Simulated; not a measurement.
# NaBr6YRb2, PBE: a self-consistent calculation at fixed positions

Program: an electronic-structure code (development build), plane waves with its own PAW datasets. The cell is a known structure type with other elements put in, then strained and with its atoms displaced. It was generated, and needn't be a real material.

## Input

Lengths are in Å, energies in eV and positions fractional. Keys for the starting density, mixing and convergence are left out.

```yaml
crystal:
  lattice:
    - [0.098408, 5.984604, 5.806851]
    - [5.804655, 0.140692, 5.764567]
    - [5.591754, 5.729419, 0.353593]
  atoms:
    - { symbol: Na, position: [0.498512, 0.50501, 0.505778] }
    - { symbol: Br, position: [0.691405, 0.309594, 0.222474] }
    - { symbol: Br, position: [0.237543, 0.763097, 0.204084] }
    - { symbol: Br, position: [0.249756, 0.732956, 0.76429] }
    - { symbol: Br, position: [0.734303, 0.257079, 0.723453] }
    - { symbol: Br, position: [0.244936, 0.205885, 0.787927] }
    - { symbol: Br, position: [0.746476, 0.771205, 0.272322] }
    - { symbol: "Y", position: [0.991539, 0.056289, 0.958424] }
    - { symbol: Rb, position: [0.251911, 0.281299, 0.164325] }
    - { symbol: Rb, position: [0.762035, 0.714029, 0.756496] }
kpoints:
  mp_grid: { grid: [3, 3, 3], shift: [0.5, 0.0, 0.5] }
magnetization:
  spin_polarized: false
scf:
  occupations: { method: fermi_dirac }
  lower_state_search: "off"
hamiltonian:
  pseudopotentials: { kind: paw }
  xc: pbe
basis:
  ecutwfc: 420
```

## Result

- Free energy: -28585.3750 eV per cell, -2858.5375 eV per atom (its zero depends on the PAW datasets)
- Energy extrapolated to zero smearing: -28585.3750 eV per cell
- Valence electrons: 80
- k-points at the start of the run: 14
- Spin: not polarised

Electrons near each atom are the smooth valence density's integral over a sphere (radii in Å: Na 1.40, Br 1.40, Y 1.40, Rb 1.40). The spheres may overlap, only waves up to 11 Å⁻¹ are summed, and the values aren't ionic charges.

| Atom | Electrons |
|---|---|
| Na 1 | 8.32 |
| Br 2 | 6.10 |
| Br 3 | 6.10 |
| Br 4 | 6.11 |
| Br 5 | 6.12 |
| Br 6 | 6.28 |
| Br 7 | 6.09 |
| Y 8 | 8.91 |
| Rb 9 | 7.43 |
| Rb 10 | 7.42 |

Long-wave Fourier components of the smooth valence density, as its integral over the cell times exp(-iG·r), in electrons:

| h k l | d, Å | Re | Im |
|---|---|---|---|
| 1 1 1 | 6.786 | 2.43 | -0.10 |
| 1 0 0 | 6.623 | -0.99 | 0.05 |
| 0 1 0 | 6.567 | -3.04 | -2.09 |
| 0 0 1 | 6.240 | 7.10 | 3.48 |
| 1 0 1 | 5.775 | 14.0 | -3.23 |
| 0 1 1 | 5.641 | 13.9 | -3.36 |
| 1 1 0 | 5.592 | 13.9 | -2.46 |
| 2 1 1 | 4.166 | 16.4 | 1.56 |
| 1 2 1 | 4.088 | 16.2 | 1.47 |
| 1 -1 0 | 4.083 | 16.7 | -1.91 |
| 1 1 2 | 3.990 | 15.2 | -2.12 |
| 0 1 -1 | 3.883 | 13.7 | -7.07 |
| 1 0 -1 | 3.864 | 15.5 | -8.23 |
| 2 0 1 | 3.538 | -8.59 | 0.21 |

This state isn't known to be the ground state.
